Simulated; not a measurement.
# BaScS2, a composed functional: a self-consistent calculation at fixed positions

Program: an electronic-structure code (development build), plane waves with its own PAW datasets. The cell is a known structure type with other elements put in, then strained and with its atoms displaced. It was generated, and needn't be a real material.

## Input

Lengths are in Å, energies in eV and positions fractional. Keys for the starting density, mixing and convergence are left out.

```yaml
crystal:
  lattice:
    - [3.686535, 0.006095, -0.007016]
    - [-1.83799, 3.204861, 0.027932]
    - [-0.016849, -2.085022, 7.087238]
  atoms:
    - { symbol: Ba, position: [0.932631, 0.043233, 0.996707] }
    - { symbol: Sc, position: [0.519954, 0.008176, 0.488943] }
    - { symbol: S, position: [0.187864, 0.519701, 0.693596] }
    - { symbol: S, position: [0.803683, 0.562213, 0.305477] }
kpoints:
  mp_grid: { grid: [6, 6, 3], shift: [0.5, 0.5, 0.5] }
magnetization:
  spin_polarized: false
scf:
  occupations: { method: gaussian, width: 0.0132 }
  lower_state_search: "off"
hamiltonian:
  pseudopotentials: { kind: paw }
  xc: { exchange: { pbe: 0.29, b88: 0.71 }, correlation: pbe }
basis:
  ecutwfc: 420
```

## Result

- Free energy: -9921.7752 eV per cell, -2480.4438 eV per atom (its zero depends on the PAW datasets)
- Energy extrapolated to zero smearing: -9921.7750 eV per cell
- Valence electrons: 33
- k-points at the start of the run: 54
- Spin: not polarised

Electrons near each atom are the smooth valence density's integral over a sphere (radii in Å: Ba 1.40, Sc 1.40, S 1.32). The spheres may overlap, only waves up to 11 Å⁻¹ are summed, and the values aren't ionic charges.

| Atom | Electrons |
|---|---|
| Ba 1 | 7.53 |
| Sc 2 | 9.80 |
| S 3 | 5.52 |
| S 4 | 5.56 |

Long-wave Fourier components of the smooth valence density, as its integral over the cell times exp(-iG·r), in electrons:

| h k l | d, Å | Re | Im |
|---|---|---|---|
| 0 0 1 | 7.103 | -5.30 | -0.51 |
| 0 0 2 | 3.551 | 6.33 | 1.15 |
| 1 0 0 | 3.167 | -1.00 | 2.45 |
| 0 1 -1 | 3.165 | -1.72 | -0.62 |
| 1 -1 0 | 3.162 | -5.00 | 2.54 |
| 0 1 0 | 3.084 | 4.52 | 0.14 |
| 1 0 -1 | 3.062 | 4.00 | 0.00 |
| 1 -1 1 | 3.048 | 4.65 | 0.97 |
| 1 -1 -1 | 2.751 | 12.4 | 2.19 |
| 1 0 1 | 2.749 | 11.9 | 0.99 |
| 0 1 -2 | 2.730 | 12.1 | -2.94 |
| 0 1 1 | 2.582 | -1.37 | -1.18 |
| 1 0 -2 | 2.554 | -1.79 | 2.36 |
| 1 -1 2 | 2.542 | -0.76 | 2.14 |

This state isn't known to be the ground state.
